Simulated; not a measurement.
# Au, a composed functional: a self-consistent calculation at fixed positions

Program: an electronic-structure code (development build), plane waves with its own PAW datasets. The system is an isolated atom, molecule or cluster in a periodic box.

## Input

Lengths are in Å, energies in eV and positions fractional. Keys for the starting density, mixing and convergence are left out.

```yaml
crystal:
  lattice:
    - [10.88879, 0.0, 0.0]
    - [0.0, 10.593087, 0.0]
    - [0.0, 0.0, 10.479481]
  atoms:
    - { symbol: Au, position: [0.5, 0.5, 0.5], spin: 0.47 }
kpoints:
  mp_grid: { grid: [1, 1, 1], shift: [0.0, 0.0, 0.0] }
magnetization:
  spin_polarized: true
scf:
  occupations: { method: fermi_dirac, width: 0.0354 }
  lower_state_search: "off"
hamiltonian:
  pseudopotentials: { kind: paw }
  xc: { exchange: r2scan, correlation: pbe }
basis:
  ecutwfc: 500
```

## Result

- Free energy: -13158.0890 eV per cell, -13158.0890 eV per atom (its zero depends on the PAW datasets)
- Valence electrons: 19
- Spin: collinear
- Total spin moment of the cell: about 1.0 μB

Electrons near each atom are the smooth valence density's integral over a sphere (radii in Å: Au 1.40). The spheres may overlap, only waves up to 11 Å⁻¹ are summed, and the values aren't ionic charges. The spin moments are the program's own, from other spheres that don't overlap.

| Atom | Electrons | Spin moment, μB |
|---|---|---|
| Au 1 | 17.61 | 1.00 |

Long-wave Fourier components of the smooth valence density, as its integral over the cell times exp(-iG·r), in electrons:

| h k l | d, Å | Re | Im |
|---|---|---|---|
| 1 0 0 | 10.889 | -18.2 | 0.00 |
| 0 1 0 | 10.593 | -18.2 | 0.00 |
| 0 0 1 | 10.479 | -18.2 | 0.00 |
| 1 1 0 | 7.593 | 17.5 | 0.00 |
| 1 -1 0 | 7.593 | 17.5 | 0.00 |
| 1 0 1 | 7.551 | 17.5 | 0.00 |
| 1 0 -1 | 7.551 | 17.5 | 0.00 |
| 0 1 1 | 7.450 | 17.5 | 0.00 |
| 0 1 -1 | 7.450 | 17.5 | 0.00 |
| 1 1 1 | 6.149 | -16.8 | 0.00 |
| 1 1 -1 | 6.149 | -16.8 | 0.00 |
| 1 -1 1 | 6.149 | -16.8 | 0.00 |
| 1 -1 -1 | 6.149 | -16.8 | 0.00 |
| 2 0 0 | 5.444 | 16.3 | 0.00 |

This state isn't known to be the ground state.
